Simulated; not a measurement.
# NbSnCu2S4, PBE: a self-consistent calculation at fixed positions

Program: an electronic-structure code (development build), plane waves with its own PAW datasets. The cell is a known structure type with other elements put in, at an estimated volume. It was generated, and needn't be a real material.

## Input

Lengths are in Å, energies in eV and positions fractional. Keys for the starting density, mixing and convergence are left out.

```yaml
crystal:
  lattice:
    - [0.0, 5.515965, 0.0]
    - [5.515965, 0.0, 0.0]
    - [2.757982, 2.757982, -5.367879]
  atoms:
    - { symbol: Nb, position: [0.0, 0.0, 0.0] }
    - { symbol: Sn, position: [0.5, 0.5, 0.0] }
    - { symbol: Cu, position: [0.25, 0.75, 0.5] }
    - { symbol: Cu, position: [0.75, 0.25, 0.5] }
    - { symbol: S, position: [0.60342, 0.60342, 0.27356] }
    - { symbol: S, position: [0.39658, 0.87698, 0.72644] }
    - { symbol: S, position: [0.12302, 0.12302, 0.27356] }
    - { symbol: S, position: [0.87698, 0.39658, 0.72644] }
kpoints:
  mp_grid: { grid: [4, 4, 4], shift: [0.0, 0.0, 0.0] }
magnetization:
  spin_polarized: false
scf:
  occupations: { method: gaussian, width: 0.0431 }
  lower_state_search: "off"
hamiltonian:
  pseudopotentials: { kind: paw }
  xc: pbe
basis:
  ecutwfc: 420
```

## Result

- Free energy: -27436.5883 eV per cell, -3429.5735 eV per atom (its zero depends on the PAW datasets)
- Energy extrapolated to zero smearing: -27436.5852 eV per cell
- Valence electrons: 89
- k-points at the start of the run: 13
- Spin: not polarised

Electrons near each atom are the smooth valence density's integral over a sphere (radii in Å: Nb 1.40, Sn 1.40, Cu 1.40, S 1.32). The spheres may overlap, only waves up to 11 Å⁻¹ are summed, and the values aren't ionic charges.

| Atom | Electrons |
|---|---|
| Nb 1 | 11.29 |
| Sn 2 | 12.55 |
| Cu 3 | 18.76 |
| Cu 4 | 18.76 |
| S 5 | 5.52 |
| S 6 | 5.52 |
| S 7 | 5.52 |
| S 8 | 5.52 |

Long-wave Fourier components of the smooth valence density, as its integral over the cell times exp(-iG·r), in electrons:

| h k l | d, Å | Re | Im |
|---|---|---|---|
| 0 0 1 | 5.368 | -15.7 | 0.00 |
| 0 1 0 | 4.906 | -1.79 | 0.00 |
| 1 0 0 | 4.906 | -1.79 | 0.00 |
| 0 1 1 | 4.906 | -1.79 | 0.00 |
| 1 0 1 | 4.906 | -1.79 | 0.00 |
| 1 1 1 | 3.900 | -13.7 | 0.00 |
| 1 -1 0 | 3.900 | -13.7 | 0.00 |
| 1 1 0 | 3.155 | 45.3 | -11.3 |
| 1 -1 1 | 3.155 | 45.3 | -11.3 |
| 1 -1 -1 | 3.155 | 45.3 | 11.3 |
| 1 1 2 | 3.155 | 45.3 | 11.3 |
| 0 1 -1 | 3.002 | -0.80 | 0.00 |
| 1 0 -1 | 3.002 | -0.80 | 0.00 |
| 0 1 2 | 3.002 | -0.80 | 0.00 |

This state isn't known to be the ground state.
